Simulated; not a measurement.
# Sn2Pb2Ca2, PBE: a self-consistent calculation at fixed positions

Program: an electronic-structure code (development build), plane waves with its own PAW datasets. The cell is a known structure type with other elements put in, at an estimated volume. It was generated, and needn't be a real material.

## Input

Lengths are in Å, energies in eV and positions fractional. Keys for the starting density, mixing and convergence are left out.

```yaml
crystal:
  lattice:
    - [4.825457, 0.0, 0.0]
    - [0.0, 4.825457, 0.0]
    - [0.0, 0.0, 8.070015]
  atoms:
    - { symbol: Sn, position: [0.25, 0.25, 0.7285] }
    - { symbol: Sn, position: [0.75, 0.75, 0.2715] }
    - { symbol: Pb, position: [0.75, 0.25, 0.5] }
    - { symbol: Pb, position: [0.25, 0.75, 0.5] }
    - { symbol: Ca, position: [0.25, 0.25, 0.1678] }
    - { symbol: Ca, position: [0.75, 0.75, 0.8322] }
kpoints:
  mp_grid: { grid: [4, 4, 3], shift: [0.0, 0.0, 0.0] }
magnetization:
  spin_polarized: false
scf:
  occupations: { method: fermi_dirac, width: 0.0238 }
  lower_state_search: "off"
hamiltonian:
  pseudopotentials: { kind: paw }
  xc: pbe
basis:
  ecutwfc: 420
```

## Result

- Free energy: -39495.9830 eV per cell, -6582.6638 eV per atom (its zero depends on the PAW datasets)
- Energy extrapolated to zero smearing: -39495.9805 eV per cell
- Valence electrons: 76
- k-points at the start of the run: 12
- Spin: not polarised

Electrons near each atom are the smooth valence density's integral over a sphere (radii in Å: Sn 1.40, Pb 1.40, Ca 1.40). The spheres may overlap, only waves up to 11 Å⁻¹ are summed, and the values aren't ionic charges.

| Atom | Electrons |
|---|---|
| Sn 1 | 12.29 |
| Sn 2 | 12.29 |
| Pb 3 | 12.14 |
| Pb 4 | 12.14 |
| Ca 5 | 8.32 |
| Ca 6 | 8.32 |

Long-wave Fourier components of the smooth valence density, as its integral over the cell times exp(-iG·r), in electrons:

| h k l | d, Å | Re | Im |
|---|---|---|---|
| 0 0 1 | 8.070 | -19.9 | 0.00 |
| 0 1 1 | 4.141 | 8.34 | 0.00 |
| 0 1 -1 | 4.141 | -8.34 | 0.00 |
| 1 0 1 | 4.141 | 8.34 | 0.00 |
| 1 0 -1 | 4.141 | -8.34 | 0.00 |
| 0 0 2 | 4.035 | -7.33 | 0.00 |
| 1 1 0 | 3.412 | -13.3 | 0.00 |
| 1 -1 0 | 3.412 | 13.3 | 0.00 |
| 1 1 1 | 3.143 | -19.1 | 0.00 |
| 1 1 -1 | 3.143 | -19.1 | 0.00 |
| 1 -1 1 | 3.143 | 19.1 | 0.00 |
| 1 -1 -1 | 3.143 | 19.1 | 0.00 |
| 0 1 2 | 3.095 | -14.2 | 0.00 |
| 0 1 -2 | 3.095 | 14.2 | 0.00 |

This state isn't known to be the ground state.
